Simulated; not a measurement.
# PbAlF5, r2SCAN: a self-consistent calculation at fixed positions

Program: an electronic-structure code (development build), plane waves with its own PAW datasets. The cell is a known structure type with other elements put in, at an estimated volume. It was generated, and needn't be a real material.

## Input

Lengths are in Å, energies in eV and positions fractional. Keys for the starting density, mixing and convergence are left out.

```yaml
crystal:
  lattice:
    - [0.0, 0.0, 3.811563]
    - [3.979834, -3.323091, 1.905782]
    - [3.979834, 3.323091, -1.905782]
  atoms:
    - { symbol: Pb, position: [0.0, 0.0, 0.0] }
    - { symbol: Al, position: [0.0, 0.5, 0.5] }
    - { symbol: F, position: [0.0, 0.742, 0.742] }
    - { symbol: F, position: [0.0, 0.258, 0.258] }
    - { symbol: F, position: [0.5, 0.5, 0.5] }
    - { symbol: F, position: [0.709, 0.791, 0.209] }
    - { symbol: F, position: [0.291, 0.209, 0.791] }
kpoints:
  mp_grid: { grid: [5, 4, 4], shift: [0.0, 0.0, 0.0] }
magnetization:
  spin_polarized: false
scf:
  occupations: { method: fermi_dirac }
  lower_state_search: "off"
hamiltonian:
  pseudopotentials: { kind: paw }
  xc: r2scan
basis:
  ecutwfc: 500
```

## Result

- Free energy: -16516.3742 eV per cell, -2359.4820 eV per atom (its zero depends on the PAW datasets)
- Energy extrapolated to zero smearing: -16516.3742 eV per cell
- Valence electrons: 52
- k-points at the start of the run: 27
- Spin: not polarised

Electrons near each atom are the smooth valence density's integral over a sphere (radii in Å: Pb 1.40, Al 1.40, F 0.96). The spheres may overlap, only waves up to 11 Å⁻¹ are summed, and the values aren't ionic charges.

| Atom | Electrons |
|---|---|
| Pb 1 | 12.13 |
| Al 2 | 3.08 |
| F 3 | 6.81 |
| F 4 | 6.81 |
| F 5 | 6.79 |
| F 6 | 6.78 |
| F 7 | 6.78 |

Long-wave Fourier components of the smooth valence density, as the integral over the cell of the density times exp(-iG·r), in electrons:

| h k l | d, Å | Re | Im |
|---|---|---|---|
| 0 0 1 | 5.102 | 5.54 | 0.00 |
| 0 1 0 | 5.102 | 5.54 | 0.00 |
| 0 1 1 | 3.980 | 16.3 | 0.00 |
| 1 0 -1 | 3.438 | 1.41 | 0.00 |
| 1 1 0 | 3.438 | 1.41 | 0.00 |
| 0 1 -1 | 3.323 | 16.0 | 0.00 |
| 1 0 0 | 3.306 | 11.6 | 0.00 |
| 1 1 -1 | 3.306 | 11.6 | 0.00 |
| 0 0 2 | 2.551 | -7.27 | 0.00 |
| 0 2 0 | 2.551 | -7.27 | 0.00 |
| 1 0 -2 | 2.543 | -11.1 | 0.00 |
| 1 1 1 | 2.543 | -11.1 | 0.00 |
| 1 2 0 | 2.543 | -11.1 | 0.00 |
| 1 -1 -1 | 2.543 | -11.1 | 0.00 |

This state isn't known to be the ground state.
